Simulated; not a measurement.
# Ag4Ba4Pb2, r2SCAN: a self-consistent calculation at fixed positions

Program: an electronic-structure code (development build), plane waves with its own PAW datasets. The cell is a known structure type with other elements put in, at an estimated volume. It was generated, and needn't be a real material.

## Input

Lengths are in Å, energies in eV and positions fractional. Keys for the starting density, mixing and convergence are left out.

```yaml
crystal:
  lattice:
    - [8.467023, 0.0, 0.0]
    - [0.0, 8.467023, 0.0]
    - [0.0, 0.0, 3.918075]
  atoms:
    - { symbol: Ag, position: [0.3717, 0.8717, 0.0] }
    - { symbol: Ag, position: [0.1283, 0.3717, 0.0] }
    - { symbol: Ag, position: [0.6283, 0.1283, 0.0] }
    - { symbol: Ag, position: [0.8717, 0.6283, 0.0] }
    - { symbol: Ba, position: [0.1684, 0.6684, 0.5] }
    - { symbol: Ba, position: [0.3316, 0.1684, 0.5] }
    - { symbol: Ba, position: [0.8316, 0.3316, 0.5] }
    - { symbol: Ba, position: [0.6684, 0.8316, 0.5] }
    - { symbol: Pb, position: [0.0, 0.0, 0.0] }
    - { symbol: Pb, position: [0.5, 0.5, 0.0] }
kpoints:
  mp_grid: { grid: [2, 2, 5], shift: [0.0, 0.0, 0.0] }
magnetization:
  spin_polarized: false
scf:
  occupations: { method: methfessel_paxton, width: 0.0306 }
  lower_state_search: "off"
hamiltonian:
  pseudopotentials: { kind: paw }
  xc: r2scan
basis:
  ecutwfc: 500
```

## Result

- Free energy: -78117.6316 eV per cell, -7811.7632 eV per atom (its zero depends on the PAW datasets)
- Energy extrapolated to zero smearing: -78117.6314 eV per cell
- Valence electrons: 144
- k-points at the start of the run: 9
- Spin: not polarised

Electrons near each atom are the smooth valence density's integral over a sphere (radii in Å: Ag 1.40, Ba 1.40, Pb 1.40). The spheres may overlap, only waves up to 11 Å⁻¹ are summed, and the values aren't ionic charges.

| Atom | Electrons |
|---|---|
| Ag 1 | 18.17 |
| Ag 2 | 18.17 |
| Ag 3 | 18.17 |
| Ag 4 | 18.17 |
| Ba 5 | 7.45 |
| Ba 6 | 7.45 |
| Ba 7 | 7.45 |
| Ba 8 | 7.45 |
| Pb 9 | 12.05 |
| Pb 10 | 12.05 |

Long-wave Fourier components of the smooth valence density, as its integral over the cell times exp(-iG·r), in electrons:

| h k l | d, Å | Re | Im |
|---|---|---|---|
| 1 1 0 | 5.987 | -16.1 | 0.00 |
| 1 -1 0 | 5.987 | -16.1 | 0.00 |
| 0 2 0 | 4.234 | 6.08 | 0.00 |
| 2 0 0 | 4.234 | 6.08 | 0.00 |
| 0 0 1 | 3.918 | 58.3 | 0.00 |
| 1 2 0 | 3.787 | 27.5 | 0.00 |
| 1 -2 0 | 3.787 | -27.5 | 0.00 |
| 2 1 0 | 3.787 | -27.5 | 0.00 |
| 2 -1 0 | 3.787 | 27.5 | 0.00 |
| 1 1 1 | 3.278 | -5.64 | 0.00 |
| 1 1 -1 | 3.278 | -5.64 | 0.00 |
| 1 -1 1 | 3.278 | -5.64 | 0.00 |
| 1 -1 -1 | 3.278 | -5.64 | 0.00 |
| 2 2 0 | 2.994 | 18.6 | 0.00 |

This state isn't known to be the ground state.
